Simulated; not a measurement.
# Ni8Tb8, r2SCAN: a self-consistent calculation at fixed positions

Program: an electronic-structure code (development build), plane waves with its own PAW datasets. The cell is a known structure type with other elements put in, then strained and with its atoms displaced. It was generated, and needn't be a real material.

## Input

Lengths are in Å, energies in eV and positions fractional. Keys for the starting density, mixing and convergence are left out.

```yaml
crystal:
  lattice:
    - [13.686684, 0.063659, 0.007123]
    - [0.01939, 4.227662, -0.005604]
    - [0.002884, -0.007451, 5.566156]
  atoms:
    - { symbol: Ni, position: [0.264098, 0.269147, 0.6199] }
    - { symbol: Ni, position: [0.253967, 0.759084, 0.09405] }
    - { symbol: Ni, position: [0.765594, 0.245781, 0.870676] }
    - { symbol: Ni, position: [0.741106, 0.747646, 0.382823] }
    - { symbol: Tb, position: [0.348176, 0.250481, 0.162111] }
    - { symbol: Tb, position: [0.144217, 0.749878, 0.631284] }
    - { symbol: Tb, position: [0.84309, 0.268117, 0.368514] }
    - { symbol: Tb, position: [0.662581, 0.733984, 0.866154] }
    - { symbol: Ni, position: [0.515628, 0.246553, 0.853581] }
    - { symbol: Ni, position: [0.986114, 0.734009, 0.39399] }
    - { symbol: Ni, position: [0.01605, 0.256828, 0.604382] }
    - { symbol: Ni, position: [0.476609, 0.761552, 0.119401] }
    - { symbol: Tb, position: [0.088263, 0.265731, 0.158579] }
    - { symbol: Tb, position: [0.4009, 0.722055, 0.628428] }
    - { symbol: Tb, position: [0.606226, 0.264649, 0.379347] }
    - { symbol: Tb, position: [0.912896, 0.761796, 0.865835] }
kpoints:
  mp_grid: { grid: [2, 4, 3], shift: [0.5, 0.5, 0.5] }
magnetization:
  spin_polarized: false
scf:
  occupations: { method: fermi_dirac }
hamiltonian:
  pseudopotentials: { kind: paw }
  xc: r2scan
basis:
  ecutwfc: 500
```

## Result

- Free energy: -126375.1096 eV per cell, -7898.4444 eV per atom (its zero depends on the PAW datasets)
- Energy extrapolated to zero smearing: -126374.6713 eV per cell
- Valence electrons: 296
- k-points at the start of the run: 12
- Spin: not polarised

Electrons near each atom are the smooth valence density's integral over a sphere (radii in Å: Ni 1.38, Tb 1.40). The spheres may overlap, only waves up to 11 Å⁻¹ are summed, and the values aren't ionic charges.

| Atom | Electrons |
|---|---|
| Ni 1 | 17.58 |
| Ni 2 | 17.59 |
| Ni 3 | 17.64 |
| Ni 4 | 17.70 |
| Tb 5 | 17.03 |
| Tb 6 | 17.00 |
| Tb 7 | 17.02 |
| Tb 8 | 16.95 |
| Ni 9 | 17.59 |
| Ni 10 | 17.87 |
| Ni 11 | 17.86 |
| Ni 12 | 17.60 |
| Tb 13 | 16.86 |
| Tb 14 | 16.82 |
| Tb 15 | 16.81 |
| Tb 16 | 16.83 |

Long-wave Fourier components of the smooth valence density, as its integral over the cell times exp(-iG·r), in electrons:

| h k l | d, Å | Re | Im |
|---|---|---|---|
| 1 0 0 | 13.686 | 2.07 | 0.95 |
| 2 0 0 | 6.843 | -0.28 | 5.95 |
| 0 0 1 | 5.566 | -9.25 | 2.10 |
| 1 0 1 | 5.158 | -35.4 | -1.86 |
| 1 0 -1 | 5.154 | -31.9 | -0.62 |
| 3 0 0 | 4.562 | 13.5 | -9.56 |
| 2 0 1 | 4.320 | 2.30 | 5.85 |
| 2 0 -1 | 4.316 | -8.86 | 4.53 |
| 0 1 0 | 4.228 | -8.90 | -0.11 |
| 1 1 0 | 4.050 | 1.51 | 0.63 |
| 1 -1 0 | 4.029 | -3.23 | 0.05 |
| 2 1 0 | 3.611 | -5.66 | 1.48 |
| 2 -1 0 | 3.582 | 5.76 | -0.02 |
| 3 0 1 | 3.530 | -28.4 | -2.25 |

This state isn't known to be the ground state.
